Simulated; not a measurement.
# Zr4As4, a composed functional: a self-consistent calculation at fixed positions

Program: an electronic-structure code (development build), plane waves with its own PAW datasets. The cell is a slab in vacuum. It was generated, and needn't be a real material.

## Input

Lengths are in Å, energies in eV and positions fractional. Keys for the starting density, mixing and convergence are left out.

```yaml
crystal:
  lattice:
    - [6.445116, 0.0, 0.0]
    - [0.037224, -12.709994, 0.0]
    - [0.0, 0.0, 11.986898]
  atoms:
    - { symbol: Zr, position: [0.569535, 0.132368, 0.089411] }
    - { symbol: Zr, position: [0.917771, 0.629834, 0.095422] }
    - { symbol: Zr, position: [0.56626, 0.391141, 0.094829] }
    - { symbol: Zr, position: [0.963336, 0.873934, 0.070815] }
    - { symbol: As, position: [0.26575, 0.997291, 0.094869] }
    - { symbol: As, position: [0.24783, 0.50206, 0.074086] }
    - { symbol: As, position: [0.9288, 0.211603, 0.092469] }
    - { symbol: As, position: [0.565608, 0.76171, 0.097469] }
kpoints:
  mp_grid: { grid: [3, 2, 1], shift: [0.0, 0.0, 0.0] }
magnetization:
  spin_polarized: false
scf:
  occupations: { method: fermi_dirac }
  lower_state_search: "off"
hamiltonian:
  pseudopotentials: { kind: paw }
  xc: { exchange: { b88: 0.3, rpw86: 0.7 }, correlation: pbe }
basis:
  ecutwfc: 420
```

## Result

- Free energy: -36380.5699 eV per cell, -4547.5712 eV per atom (its zero depends on the PAW datasets)
- Energy extrapolated to zero smearing: -36380.3425 eV per cell
- Valence electrons: 108
- k-points at the start of the run: 4
- Spin: not polarised

Electrons near each atom are the smooth valence density's integral over a sphere (radii in Å: Zr 1.40, As 1.40). The spheres may overlap, only waves up to 11 Å⁻¹ are summed, and the values aren't ionic charges.

| Atom | Electrons |
|---|---|
| Zr 1 | 9.89 |
| Zr 2 | 9.79 |
| Zr 3 | 9.81 |
| Zr 4 | 9.82 |
| As 5 | 14.04 |
| As 6 | 14.03 |
| As 7 | 13.83 |
| As 8 | 13.73 |

Long-wave Fourier components of the smooth valence density, as its integral over the cell times exp(-iG·r), in electrons:

| h k l | d, Å | Re | Im |
|---|---|---|---|
| 0 1 0 | 12.710 | 3.61 | 1.61 |
| 0 0 1 | 11.987 | 87.8 | -54.8 |
| 0 1 1 | 8.720 | 3.14 | -1.00 |
| 0 1 -1 | 8.720 | 2.16 | 3.86 |
| 1 0 0 | 6.445 | -1.12 | -0.82 |
| 0 2 0 | 6.355 | 1.82 | -4.38 |
| 0 0 2 | 5.993 | 40.3 | -82.5 |
| 1 1 0 | 5.755 | 3.33 | 0.05 |
| 1 -1 0 | 5.742 | 1.18 | -0.02 |
| 1 0 1 | 5.677 | 0.39 | 0.35 |
| 1 0 -1 | 5.677 | -0.77 | -3.31 |
| 0 2 1 | 5.615 | -0.77 | -2.66 |
| 0 2 -1 | 5.615 | 5.54 | -3.56 |
| 0 1 2 | 5.421 | 1.09 | -2.53 |

This state isn't known to be the ground state.
